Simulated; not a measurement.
# Pt3Tm3In3, r2SCAN: a self-consistent calculation at fixed positions

Program: an electronic-structure code (development build), plane waves with its own PAW datasets. The cell is a known structure type with other elements put in, then strained and with its atoms displaced. It was generated, and needn't be a real material.

## Input

Lengths are in Å, energies in eV and positions fractional. Keys for the starting density, mixing and convergence are left out.

```yaml
crystal:
  lattice:
    - [7.440508, -0.172684, 0.110775]
    - [-3.869803, 6.924757, 0.047585]
    - [0.055468, 0.059538, 3.730825]
  atoms:
    - { symbol: Pt, position: [0.33458, 0.663648, 0.974425] }
    - { symbol: Pt, position: [0.639663, 0.301117, 0.972007] }
    - { symbol: Tm, position: [0.60356, 0.03834, 0.481295] }
    - { symbol: Tm, position: [0.42007, 0.408466, 0.452522] }
    - { symbol: Tm, position: [0.973641, 0.596973, 0.46261] }
    - { symbol: Pt, position: [0.982426, 0.975928, 0.493495] }
    - { symbol: In, position: [0.255, 0.003823, 0.987204] }
    - { symbol: In, position: [0.783532, 0.785516, 0.972307] }
    - { symbol: In, position: [0.052701, 0.256099, 0.054838] }
kpoints:
  mp_grid: { grid: [3, 3, 5], shift: [0.0, 0.5, 0.0] }
magnetization:
  spin_polarized: false
scf:
  occupations: { method: fermi_dirac }
  lower_state_search: standard
hamiltonian:
  pseudopotentials: { kind: paw }
  xc: r2scan
basis:
  ecutwfc: 500
```

## Result

- Free energy: -93218.1284 eV per cell, -10357.5698 eV per atom (its zero depends on the PAW datasets)
- Energy extrapolated to zero smearing: -93217.6529 eV per cell
- Valence electrons: 162
- k-points at the start of the run: 23
- Spin: not polarised

Electrons near each atom are the smooth valence density's integral over a sphere (radii in Å: Pt 1.40, Tm 1.40, In 1.40). The spheres may overlap, only waves up to 11 Å⁻¹ are summed, and the values aren't ionic charges.

| Atom | Electrons |
|---|---|
| Pt 1 | 16.99 |
| Pt 2 | 17.21 |
| Tm 3 | 21.00 |
| Tm 4 | 20.96 |
| Tm 5 | 20.90 |
| Pt 6 | 17.55 |
| In 7 | 11.75 |
| In 8 | 11.97 |
| In 9 | 11.67 |

Long-wave Fourier components of the smooth valence density, as its integral over the cell times exp(-iG·r), in electrons:

| h k l | d, Å | Re | Im |
|---|---|---|---|
| 0 1 0 | 6.830 | 1.67 | -4.01 |
| 1 -1 0 | 6.658 | 1.27 | -8.31 |
| 1 0 0 | 6.407 | -4.02 | 2.31 |
| 1 -2 0 | 3.965 | 4.12 | 9.33 |
| 1 1 0 | 3.806 | 7.17 | 31.8 |
| 0 0 1 | 3.728 | -12.6 | -8.29 |
| 2 -1 0 | 3.716 | 18.9 | -18.3 |
| 0 2 0 | 3.415 | 16.2 | -4.22 |
| 2 -2 0 | 3.329 | 21.5 | 6.69 |
| 0 1 1 | 3.317 | -6.04 | 4.77 |
| 1 0 1 | 3.282 | -7.49 | -13.3 |
| 1 -1 1 | 3.270 | -1.47 | 3.83 |
| 1 -1 -1 | 3.236 | -3.57 | 8.15 |
| 0 1 -1 | 3.229 | 3.27 | -3.89 |

This state isn't known to be the ground state.
